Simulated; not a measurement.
# Ba2Ru2S4, r2SCAN: a self-consistent calculation at fixed positions

Program: an electronic-structure code (development build), plane waves with its own PAW datasets. The cell is a known structure type with other elements put in, at an estimated volume. It was generated, and needn't be a real material.

## Input

Lengths are in Å, energies in eV and positions fractional. Keys for the starting density, mixing and convergence are left out.

```yaml
crystal:
  lattice:
    - [4.666736, 0.0, 0.0]
    - [0.0, 9.120187, 0.0]
    - [-0.035003, 0.0, 4.663542]
  atoms:
    - { symbol: Ba, position: [0.75, 0.1976, 0.75] }
    - { symbol: Ba, position: [0.25, 0.8024, 0.25] }
    - { symbol: Ru, position: [0.75, 0.5938, 0.75] }
    - { symbol: Ru, position: [0.25, 0.4062, 0.25] }
    - { symbol: S, position: [0.75, 0.849, 0.75] }
    - { symbol: S, position: [0.25, 0.151, 0.25] }
    - { symbol: S, position: [0.75, 0.5, 0.25] }
    - { symbol: S, position: [0.25, 0.5, 0.75] }
kpoints:
  mp_grid: { grid: [4, 2, 4], shift: [0.5, 0.5, 0.0] }
magnetization:
  spin_polarized: false
scf:
  occupations: { method: fermi_dirac }
  lower_state_search: "off"
hamiltonian:
  pseudopotentials: { kind: paw }
  xc: r2scan
basis:
  ecutwfc: 500
```

## Result

- Free energy: -27342.8125 eV per cell, -3417.8516 eV per atom (its zero depends on the PAW datasets)
- Energy extrapolated to zero smearing: -27342.6935 eV per cell
- Valence electrons: 76
- k-points at the start of the run: 8
- Spin: not polarised

Electrons near each atom are the smooth valence density's integral over a sphere (radii in Å: Ba 1.40, Ru 1.40, S 1.32). The spheres may overlap, only waves up to 11 Å⁻¹ are summed, and the values aren't ionic charges.

| Atom | Electrons |
|---|---|
| Ba 1 | 7.32 |
| Ba 2 | 7.32 |
| Ru 3 | 15.13 |
| Ru 4 | 15.13 |
| S 5 | 5.38 |
| S 6 | 5.38 |
| S 7 | 5.43 |
| S 8 | 5.43 |

Long-wave Fourier components of the smooth valence density, as its integral over the cell times exp(-iG·r), in electrons:

| h k l | d, Å | Re | Im |
|---|---|---|---|
| 0 1 0 | 9.120 | -23.9 | 0.00 |
| 0 2 0 | 4.560 | 5.99 | 0.00 |
| 1 1 0 | 4.154 | -9.84 | 0.00 |
| 1 -1 0 | 4.154 | 9.84 | 0.00 |
| 0 1 1 | 4.152 | -9.84 | 0.00 |
| 0 1 -1 | 4.152 | 9.84 | 0.00 |
| 1 0 -1 | 3.311 | 29.1 | 0.00 |
| 1 0 1 | 3.286 | -28.9 | 0.00 |
| 1 2 0 | 3.261 | 18.1 | 0.00 |
| 1 -2 0 | 3.261 | -18.1 | 0.00 |
| 0 2 1 | 3.260 | 18.1 | 0.00 |
| 0 2 -1 | 3.260 | -18.1 | 0.00 |
| 1 1 -1 | 3.112 | -5.41 | 0.00 |
| 1 -1 -1 | 3.112 | -5.41 | 0.00 |

This state isn't known to be the ground state.
